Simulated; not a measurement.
# Sn2NdNi2, revPBE with spin-orbit coupling: a self-consistent calculation at fixed positions

Program: an electronic-structure code (development build), plane waves with its own PAW datasets. The cell matches entry 1539403 of the Crystallography Open Database, at 1.000 times its volume per atom.

## Input

Lengths are in Å, energies in eV and positions fractional. Keys for the starting density, mixing and convergence are left out.

```yaml
crystal:
  lattice:
    - [-2.20532306, 2.20532306, 5.05959405]
    - [2.20532306, -2.20532306, 5.05959405]
    - [2.20532306, 2.20532306, -5.05959405]
  atoms:
    - { symbol: Sn, position: [0.38, 0.38, 0.0] }
    - { symbol: Sn, position: [0.62, 0.62, 0.0] }
    - { symbol: Nd, position: [0.0, 0.0, 0.0], spin: 3, spin_axis: [-0.52827, 0.84241, -0.10621] }
    - { symbol: Ni, position: [0.75, 0.25, 0.5], spin: 2, spin_axis: [-0.52827, 0.84241, -0.10621] }
    - { symbol: Ni, position: [0.25, 0.75, 0.5], spin: 2, spin_axis: [-0.52827, 0.84241, -0.10621] }
kpoints:
  mp_grid: { grid: [5, 5, 6], shift: [0.5, 0.5, 0.5] }
magnetization:
  noncollinear: true
  spin_orbit: true
scf:
  occupations: { method: fermi_dirac }
hamiltonian:
  pseudopotentials: { kind: paw_fr }
  xc: revpbe
basis:
  ecutwfc: 420
```

## Result

- Free energy: -31098.9099 eV per cell, -6219.7820 eV per atom (its zero depends on the PAW datasets)
- Energy extrapolated to zero smearing: -31098.7945 eV per cell
- Valence electrons: 78
- k-points at the start of the run: 75
- Spin: spinor wavefunctions
- Total spin moment of the cell: about (3.1, 1.1, 0.1) μB

Electrons near each atom are the smooth valence density's integral over a sphere (radii in Å: Sn 1.40, Nd 1.40, Ni 1.38). The spheres may overlap, only waves up to 11 Å⁻¹ are summed, and the values aren't ionic charges. The spin moments are the program's own, under a smooth weight round each atom that overlaps its neighbours', so an atom can show some of a neighbour's spin and they needn't add up to the total.

| Atom | Electrons | Spin moment (x, y, z), μB |
|---|---|---|
| Sn 1 | 12.65 | 0.00, 0.00, 0.00 |
| Sn 2 | 12.65 | 0.00, 0.00, 0.00 |
| Nd 3 | 11.52 | 2.79, 1.03, 0.04 |
| Ni 4 | 17.66 | 0.00, 0.00, 0.00 |
| Ni 5 | 17.66 | 0.00, 0.00, 0.00 |

Long-wave Fourier components of the smooth valence density, as its integral over the cell times exp(-iG·r), in electrons:

| h k l | d, Å | Re | Im |
|---|---|---|---|
| 1 1 -1 | 5.060 | -20.7 | 0.00 |
| 0 1 0 | 4.043 | -5.87 | 0.00 |
| 0 1 -1 | 4.043 | -5.87 | 0.00 |
| 1 0 0 | 4.043 | -5.87 | 0.00 |
| 1 0 -1 | 4.043 | -5.87 | 0.00 |
| 0 0 1 | 3.119 | -4.08 | 0.00 |
| 1 -1 0 | 3.119 | -4.08 | 0.00 |
| 1 2 -2 | 2.679 | 15.0 | 0.00 |
| 1 2 -1 | 2.679 | 15.0 | 0.00 |
| 2 1 -2 | 2.679 | 15.0 | 0.00 |
| 2 1 -1 | 2.679 | 15.0 | 0.00 |
| 0 2 -1 | 2.655 | 32.0 | 0.00 |
| 1 1 0 | 2.655 | 32.0 | 0.00 |
| 1 1 -2 | 2.655 | 32.0 | 0.00 |

This state isn't known to be the ground state. An open f shell has many self-consistent states, and a run often ends in a higher one.
